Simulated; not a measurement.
# Ni2Ge2Tm2, HSE06: a self-consistent calculation at fixed positions

Program: an electronic-structure code (development build), plane waves with its own PAW datasets. The cell is a known structure type with other elements put in, at an estimated volume. It was generated, and needn't be a real material.

## Input

Lengths are in Å, energies in eV and positions fractional. Keys for the starting density, mixing and convergence are left out.

```yaml
crystal:
  lattice:
    - [3.991772, 0.0, 0.0]
    - [0.0, 3.991772, 0.0]
    - [0.0, 0.0, 6.596189]
  atoms:
    - { symbol: Ni, position: [0.0, 0.0, 0.0], spin: 2.0 }
    - { symbol: Ni, position: [0.5, 0.5, 0.0], spin: 2.0 }
    - { symbol: Ge, position: [0.0, 0.5, 0.83] }
    - { symbol: Ge, position: [0.5, 0.0, 0.17] }
    - { symbol: Tm, position: [0.0, 0.5, 0.33], spin: 2.0 }
    - { symbol: Tm, position: [0.5, 0.0, 0.67], spin: 2.0 }
kpoints:
  mp_grid: { grid: [5, 5, 3], shift: [0, 0, 0] }
magnetization:
  spin_polarized: true
scf:
  occupations: { method: cold, width: 0.1076 }
hamiltonian:
  pseudopotentials: { kind: paw }
  xc: hse06
basis:
  ecutwfc: 420
```

## Result

- Free energy: -46092.0446 eV per cell, -7682.0074 eV per atom (its zero depends on the PAW datasets)
- Energy extrapolated to zero smearing: -46092.0449 eV per cell
- Valence electrons: 110
- k-points at the start of the run: 12
- Spin: collinear
- Total spin moment of the cell: about 5.9 μB

Electrons near each atom are the smooth valence density's integral over a sphere (radii in Å: Ni 1.38, Ge 1.40, Tm 1.40). The spheres may overlap, only waves up to 11 Å⁻¹ are summed, and the values aren't ionic charges. The spin moments are the program's own, from other spheres that don't overlap.

| Atom | Electrons | Spin moment, μB |
|---|---|---|
| Ni 1 | 18.07 | 0.76 |
| Ni 2 | 18.07 | 0.75 |
| Ge 3 | 13.42 | 0.04 |
| Ge 4 | 13.42 | 0.04 |
| Tm 5 | 20.62 | 2.05 |
| Tm 6 | 20.62 | 2.05 |

Long-wave Fourier components of the smooth valence density, as its integral over the cell times exp(-iG·r), in electrons:

| h k l | d, Å | Re | Im |
|---|---|---|---|
| 0 0 1 | 6.596 | 26.1 | 0.00 |
| 0 1 1 | 3.415 | 0.01 | 11.0 |
| 0 1 -1 | 3.415 | 0.01 | -11.0 |
| 1 0 1 | 3.415 | 0.01 | -11.0 |
| 1 0 -1 | 3.415 | 0.01 | 11.0 |
| 0 0 2 | 3.298 | -0.34 | 0.00 |
| 1 1 0 | 2.823 | -22.1 | 0.00 |
| 1 -1 0 | 2.823 | -22.1 | 0.00 |
| 1 1 1 | 2.595 | 30.4 | 0.00 |
| 1 1 -1 | 2.595 | 30.4 | 0.00 |
| 1 -1 1 | 2.595 | 30.4 | 0.00 |
| 1 -1 -1 | 2.595 | 30.4 | 0.00 |
| 0 1 2 | 2.542 | 0.00 | -38.2 |
| 0 1 -2 | 2.542 | 0.00 | 38.2 |

This state isn't known to be the ground state. A hybrid can settle in a wrong state on a partly filled d or f shell, so these values are doubtful.
